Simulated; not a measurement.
# Zr2Rb4Cl12, a composed functional: a self-consistent calculation at fixed positions

Program: an electronic-structure code (development build), plane waves with its own PAW datasets. The cell is disordered. It was generated, and needn't be a real material.

## Input

Lengths are in Å, energies in eV and positions fractional. Keys for the starting density, mixing and convergence are left out.

```yaml
crystal:
  lattice:
    - [7.694485, 0.443116, -0.336113]
    - [0.186705, 8.736891, 1.559032]
    - [-0.210869, -0.000663, 8.326827]
  atoms:
    - { symbol: Zr, position: [0.329698, 0.934576, 0.706986] }
    - { symbol: Zr, position: [0.398461, 0.309813, 0.504358] }
    - { symbol: Rb, position: [0.920819, 0.489745, 0.285462] }
    - { symbol: Rb, position: [0.757403, 0.853352, 0.511869] }
    - { symbol: Rb, position: [0.55204, 0.536583, 0.893455] }
    - { symbol: Rb, position: [0.053455, 0.424376, 0.780412] }
    - { symbol: Cl, position: [0.272712, 0.321433, 0.147954] }
    - { symbol: Cl, position: [0.023365, 0.139336, 0.511382] }
    - { symbol: Cl, position: [0.157426, 0.088266, 0.0412] }
    - { symbol: Cl, position: [0.496625, 0.624339, 0.334829] }
    - { symbol: Cl, position: [0.704726, 0.219724, 0.761566] }
    - { symbol: Cl, position: [0.842363, 0.201739, 0.056893] }
    - { symbol: Cl, position: [0.022704, 0.857361, 0.20644] }
    - { symbol: Cl, position: [0.978161, 0.73777, 0.946401] }
    - { symbol: Cl, position: [0.964635, 0.017826, 0.804348] }
    - { symbol: Cl, position: [0.338697, 0.0165, 0.333999] }
    - { symbol: Cl, position: [0.67986, 0.896779, 0.914665] }
    - { symbol: Cl, position: [0.581163, 0.187042, 0.232496] }
kpoints:
  mp_grid: { grid: [3, 2, 3], shift: [0.0, 0.5, 0.5] }
magnetization:
  spin_polarized: false
scf:
  occupations: { method: fermi_dirac, width: 0.0402 }
  lower_state_search: "off"
hamiltonian:
  pseudopotentials: { kind: paw }
  xc: { exchange: r2scan, correlation: pbe }
basis:
  ecutwfc: 500
```

## Result

- Free energy: -34510.6300 eV per cell, -1917.2572 eV per atom (its zero depends on the PAW datasets)
- Energy extrapolated to zero smearing: -34510.6028 eV per cell
- Valence electrons: 144
- k-points at the start of the run: 9
- Spin: not polarised

Electrons near each atom are the smooth valence density's integral over a sphere (radii in Å: Zr 1.40, Rb 1.40, Cl 1.28). The spheres may overlap, only waves up to 11 Å⁻¹ are summed, and the values aren't ionic charges.

| Atom | Electrons |
|---|---|
| Zr 1 | 9.52 |
| Zr 2 | 9.50 |
| Rb 3 | 7.46 |
| Rb 4 | 7.46 |
| Rb 5 | 7.45 |
| Rb 6 | 7.47 |
| Cl 7 | 6.23 |
| Cl 8 | 6.18 |
| Cl 9 | 6.12 |
| Cl 10 | 6.16 |
| Cl 11 | 6.19 |
| Cl 12 | 6.16 |
| Cl 13 | 6.18 |
| Cl 14 | 6.22 |
| Cl 15 | 6.20 |
| Cl 16 | 6.13 |
| Cl 17 | 6.18 |
| Cl 18 | 6.14 |

Long-wave Fourier components of the smooth valence density, as the integral over the cell of the density times exp(-iG·r), in electrons:

| h k l | d, Å | Re | Im |
|---|---|---|---|
| 0 1 0 | 8.710 | 17.8 | -15.9 |
| 0 0 1 | 8.173 | 4.84 | 1.06 |
| 1 0 0 | 7.670 | 5.31 | -0.29 |
| 0 1 1 | 6.583 | -4.99 | 10.5 |
| 1 1 0 | 6.010 | -1.29 | -0.23 |
| 1 0 -1 | 5.838 | 18.5 | 4.92 |
| 1 -1 0 | 5.532 | 14.4 | -5.80 |
| 0 1 -1 | 5.486 | 2.61 | -4.01 |
| 1 0 1 | 5.376 | 8.60 | 9.85 |
| 1 -1 -1 | 5.004 | 7.79 | 5.45 |
| 1 1 1 | 4.987 | 12.6 | 6.23 |
| 1 1 -1 | 4.709 | 4.27 | -3.64 |
| 0 2 0 | 4.355 | 3.05 | 7.72 |
| 1 -1 1 | 4.250 | -12.1 | -2.66 |

This state isn't known to be the ground state.
